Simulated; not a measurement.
# S6Tl4Ge2, PBE: a self-consistent calculation at fixed positions

Program: an electronic-structure code (development build), plane waves with its own PAW datasets. The cell is a known structure type with other elements put in, then strained and with its atoms displaced. It was generated, and needn't be a real material.

## Input

Lengths are in Å, energies in eV and positions fractional. Keys for the starting density, mixing and convergence are left out.

```yaml
crystal:
  lattice:
    - [-0.01886, 3.682853, 0.052684]
    - [11.254759, -1.898087, -0.033988]
    - [0.512586, -0.103733, -7.196432]
  atoms:
    - { symbol: S, position: [0.086879, 0.159422, 0.98182] }
    - { symbol: S, position: [0.909417, 0.835212, 0.01816] }
    - { symbol: Tl, position: [0.509491, 0.013335, 0.766623] }
    - { symbol: Tl, position: [0.485587, 0.986126, 0.23724] }
    - { symbol: Tl, position: [0.344058, 0.686466, 0.774097] }
    - { symbol: Tl, position: [0.601101, 0.312169, 0.206575] }
    - { symbol: Ge, position: [0.189622, 0.299701, 0.70655] }
    - { symbol: Ge, position: [0.903103, 0.702586, 0.293924] }
    - { symbol: S, position: [0.115693, 0.177638, 0.479536] }
    - { symbol: S, position: [0.896058, 0.829949, 0.551309] }
    - { symbol: S, position: [0.743611, 0.418532, 0.694863] }
    - { symbol: S, position: [0.214424, 0.56812, 0.297882] }
kpoints:
  mp_grid: { grid: [5, 2, 3], shift: [0.0, 0.5, 0.5] }
magnetization:
  spin_polarized: false
scf:
  occupations: { method: fermi_dirac }
  lower_state_search: "off"
hamiltonian:
  pseudopotentials: { kind: paw }
  xc: pbe
basis:
  ecutwfc: 420
```

## Result

- Free energy: -59781.8489 eV per cell, -4981.8207 eV per atom (its zero depends on the PAW datasets)
- Energy extrapolated to zero smearing: -59781.8341 eV per cell
- Valence electrons: 116
- k-points at the start of the run: 15
- Spin: not polarised

Electrons near each atom are the smooth valence density's integral over a sphere (radii in Å: S 1.32, Tl 1.40, Ge 1.40). The spheres may overlap, only waves up to 11 Å⁻¹ are summed, and the values aren't ionic charges.

| Atom | Electrons |
|---|---|
| S 1 | 5.25 |
| S 2 | 5.22 |
| Tl 3 | 11.21 |
| Tl 4 | 11.20 |
| Tl 5 | 11.21 |
| Tl 6 | 11.19 |
| Ge 7 | 13.15 |
| Ge 8 | 13.03 |
| S 9 | 5.32 |
| S 10 | 5.22 |
| S 11 | 5.32 |
| S 12 | 5.36 |

Long-wave Fourier components of the smooth valence density, as the integral over the cell of the density times exp(-iG·r), in electrons:

| h k l | d, Å | Re | Im |
|---|---|---|---|
| 0 1 0 | 11.216 | 8.04 | -0.38 |
| 0 0 1 | 7.194 | -3.12 | 1.19 |
| 0 1 1 | 6.262 | 14.1 | -0.28 |
| 0 1 -1 | 5.868 | -2.61 | -1.01 |
| 0 2 0 | 5.608 | -18.3 | 0.75 |
| 0 2 1 | 4.585 | 0.24 | -0.64 |
| 0 2 -1 | 4.277 | 6.47 | 0.99 |
| 0 3 0 | 3.739 | 33.5 | 0.02 |
| 1 -1 0 | 3.638 | -3.01 | -5.12 |
| 1 0 0 | 3.628 | -3.36 | -5.96 |
| 0 0 2 | 3.597 | -41.1 | -2.78 |
| 0 1 2 | 3.499 | -8.11 | -0.56 |
| 0 3 1 | 3.419 | 4.03 | 0.49 |
| 0 1 -2 | 3.356 | 19.3 | -1.73 |

This state isn't known to be the ground state.
